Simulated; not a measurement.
# CaBi2, r2SCAN: a self-consistent calculation at fixed positions

Program: an electronic-structure code (development build), plane waves with its own PAW datasets. The cell is a known structure type with other elements put in, then strained and with its atoms displaced. It was generated, and needn't be a real material.

## Input

Lengths are in Å, energies in eV and positions fractional. Keys for the starting density, mixing and convergence are left out.

```yaml
crystal:
  lattice:
    - [2.203949, 3.6587, 0.056221]
    - [-2.135178, 3.618995, -0.018064]
    - [0.115408, 0.034225, 6.648038]
  atoms:
    - { symbol: Ca, position: [0.000441, 0.994653, 0.00847] }
    - { symbol: Bi, position: [0.352517, 0.353361, 0.249498] }
    - { symbol: Bi, position: [0.643637, 0.695114, 0.754425] }
kpoints:
  mp_grid: { grid: [5, 5, 3], shift: [0.5, 0.5, 0.5] }
magnetization:
  spin_polarized: false
scf:
  occupations: { method: fermi_dirac }
  lower_state_search: "off"
hamiltonian:
  pseudopotentials: { kind: paw }
  xc: r2scan
basis:
  ecutwfc: 500
```

## Result

- Free energy: -26642.5753 eV per cell, -8880.8584 eV per atom (its zero depends on the PAW datasets)
- Energy extrapolated to zero smearing: -26642.5144 eV per cell
- Valence electrons: 40
- k-points at the start of the run: 38
- Spin: not polarised

Electrons near each atom are the smooth valence density's integral over a sphere (radii in Å: Ca 1.40, Bi 1.40). The spheres may overlap, only waves up to 11 Å⁻¹ are summed, and the values aren't ionic charges.

| Atom | Electrons |
|---|---|
| Ca 1 | 8.68 |
| Bi 2 | 12.86 |
| Bi 3 | 12.83 |

Long-wave Fourier components of the smooth valence density, as its integral over the cell times exp(-iG·r), in electrons:

| h k l | d, Å | Re | Im |
|---|---|---|---|
| 0 0 1 | 6.645 | 8.94 | -0.47 |
| 1 0 0 | 3.756 | -5.23 | -0.17 |
| 0 1 0 | 3.696 | -2.47 | 1.62 |
| 1 1 0 | 3.638 | -1.10 | 1.30 |
| 0 0 2 | 3.322 | -11.4 | -0.22 |
| 1 0 1 | 3.320 | -7.91 | -0.33 |
| 0 1 -1 | 3.263 | 20.7 | -1.56 |
| 1 0 -1 | 3.222 | 19.0 | 0.61 |
| 1 1 1 | 3.205 | 21.0 | -2.44 |
| 0 1 1 | 3.197 | -8.84 | 2.33 |
| 1 1 -1 | 3.178 | -9.45 | 2.46 |
| 1 0 2 | 2.533 | 12.2 | -0.61 |
| 0 1 -2 | 2.501 | 11.1 | -0.18 |
| 1 1 2 | 2.466 | 10.0 | -1.28 |

This state isn't known to be the ground state.
